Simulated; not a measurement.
# Pd2Ti2, a composed functional: a self-consistent calculation at fixed positions

Program: an electronic-structure code (development build), plane waves with its own PAW datasets. The cell is a known structure type with other elements put in, then strained and with its atoms displaced. It was generated, and needn't be a real material.

## Input

Lengths are in Å, energies in eV and positions fractional. Keys for the starting density, mixing and convergence are left out.

```yaml
crystal:
  lattice:
    - [4.285356, 0.003538, -0.001442]
    - [0.003538, 4.261306, -0.014533]
    - [-0.001159, -0.011681, 3.413725]
  atoms:
    - { symbol: Pd, position: [0.047931, 0.018936, 0.926767] }
    - { symbol: Ti, position: [0.953793, 0.50657, 0.459945] }
    - { symbol: Ti, position: [0.532771, 0.011578, 0.424768] }
    - { symbol: Pd, position: [0.469272, 0.515119, 0.99452] }
kpoints:
  mp_grid: { grid: [4, 4, 5], shift: [0.5, 0.5, 0.5] }
magnetization:
  spin_polarized: false
scf:
  occupations: { method: fermi_dirac, width: 0.0319 }
  lower_state_search: "off"
hamiltonian:
  pseudopotentials: { kind: paw }
  xc:
    exchange: { pbe: { weight: 1.0, kappa: 1.079, mu: 0.1297 } }
    correlation: pbe
basis:
  ecutwfc: 420
```

## Result

- Free energy: -18756.6817 eV per cell, -4689.1704 eV per atom (its zero depends on the PAW datasets)
- Energy extrapolated to zero smearing: -18756.6684 eV per cell
- Valence electrons: 60
- k-points at the start of the run: 40
- Spin: not polarised

Electrons near each atom are the smooth valence density's integral over a sphere (radii in Å: Pd 1.40, Ti 1.40). The spheres may overlap, only waves up to 11 Å⁻¹ are summed, and the values aren't ionic charges.

| Atom | Electrons |
|---|---|
| Pd 1 | 17.47 |
| Ti 2 | 10.94 |
| Ti 3 | 10.97 |
| Pd 4 | 17.50 |

Long-wave Fourier components of the smooth valence density, as its integral over the cell times exp(-iG·r), in electrons:

| h k l | d, Å | Re | Im |
|---|---|---|---|
| 1 0 0 | 4.285 | -0.57 | -2.53 |
| 0 1 0 | 4.261 | -0.05 | -0.63 |
| 0 0 1 | 3.414 | 9.30 | 0.45 |
| 1 1 0 | 3.024 | 8.25 | -3.45 |
| 1 -1 0 | 3.019 | 8.60 | -0.21 |
| 0 1 -1 | 2.673 | -0.95 | -2.90 |
| 1 0 -1 | 2.671 | -4.21 | -13.3 |
| 1 0 1 | 2.669 | 0.83 | -2.28 |
| 0 1 1 | 2.655 | -0.21 | 2.97 |
| 1 1 -1 | 2.270 | 23.9 | -9.97 |
| 1 -1 1 | 2.267 | 26.5 | 10.0 |
| 1 1 1 | 2.258 | 27.5 | 5.20 |
| 1 -1 -1 | 2.257 | 25.4 | -5.72 |
| 2 0 0 | 2.143 | 23.3 | -0.78 |

This state isn't known to be the ground state.
